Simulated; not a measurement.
# K2V2As2, PBEsol: a self-consistent calculation at fixed positions

Program: an electronic-structure code (development build), plane waves with its own PAW datasets. The cell is a known structure type with other elements put in, at an estimated volume. It was generated, and needn't be a real material.

## Input

Lengths are in Å, energies in eV and positions fractional. Keys for the starting density, mixing and convergence are left out.

```yaml
crystal:
  lattice:
    - [4.16583771, 0.0, 0.0]
    - [-2.08291885, 3.60772347, 0.0]
    - [0.0, 0.0, 10.0787659]
  atoms:
    - { symbol: K, position: [0.0, 0.0, 0.0] }
    - { symbol: K, position: [0.0, 0.0, 0.5] }
    - { symbol: V, position: [0.3333, 0.6667, 0.75] }
    - { symbol: V, position: [0.6666, 0.3333, 0.25] }
    - { symbol: As, position: [0.3333, 0.6667, 0.25] }
    - { symbol: As, position: [0.6666, 0.3333, 0.75] }
kpoints:
  mp_grid: { grid: [5, 5, 2], shift: [0.0, 0.0, 0.5] }
magnetization:
  spin_polarized: false
scf:
  occupations: { method: fermi_dirac }
  lower_state_search: "off"
hamiltonian:
  pseudopotentials: { kind: paw }
  xc: pbesol
basis:
  ecutwfc: 420
```

## Result

- Free energy: -18426.5972 eV per cell, -3071.0995 eV per atom (its zero depends on the PAW datasets)
- Energy extrapolated to zero smearing: -18426.3304 eV per cell
- Valence electrons: 74
- k-points at the start of the run: 9
- Spin: not polarised

Electrons near each atom are the smooth valence density's integral over a sphere (radii in Å: K 1.40, V 1.40, As 1.40). The spheres may overlap, only waves up to 11 Å⁻¹ are summed, and the values aren't ionic charges.

| Atom | Electrons |
|---|---|
| K 1 | 7.87 |
| K 2 | 7.87 |
| V 3 | 12.16 |
| V 4 | 12.16 |
| As 5 | 14.34 |
| As 6 | 14.34 |

Long-wave Fourier components of the smooth valence density, as its integral over the cell times exp(-iG·r), in electrons:

| h k l | d, Å | Re | Im |
|---|---|---|---|
| 0 0 2 | 5.039 | -33.4 | 0.00 |
| 0 1 0 | 3.608 | -8.94 | 0.00 |
| 1 -1 0 | 3.608 | -8.95 | -0.01 |
| 1 0 0 | 3.608 | -8.95 | -0.01 |
| 0 1 1 | 3.397 | 3.26 | 0.00 |
| 0 1 -1 | 3.397 | -3.26 | 0.00 |
| 1 -1 1 | 3.397 | 3.26 | 0.00 |
| 1 -1 -1 | 3.397 | -3.26 | 0.00 |
| 1 0 1 | 3.397 | -3.26 | 0.00 |
| 1 0 -1 | 3.397 | 3.26 | 0.00 |
| 0 1 2 | 2.933 | 28.0 | 0.00 |
| 0 1 -2 | 2.933 | 28.0 | 0.00 |
| 1 -1 2 | 2.933 | 28.0 | 0.01 |
| 1 -1 -2 | 2.933 | 28.0 | 0.01 |

This state isn't known to be the ground state.
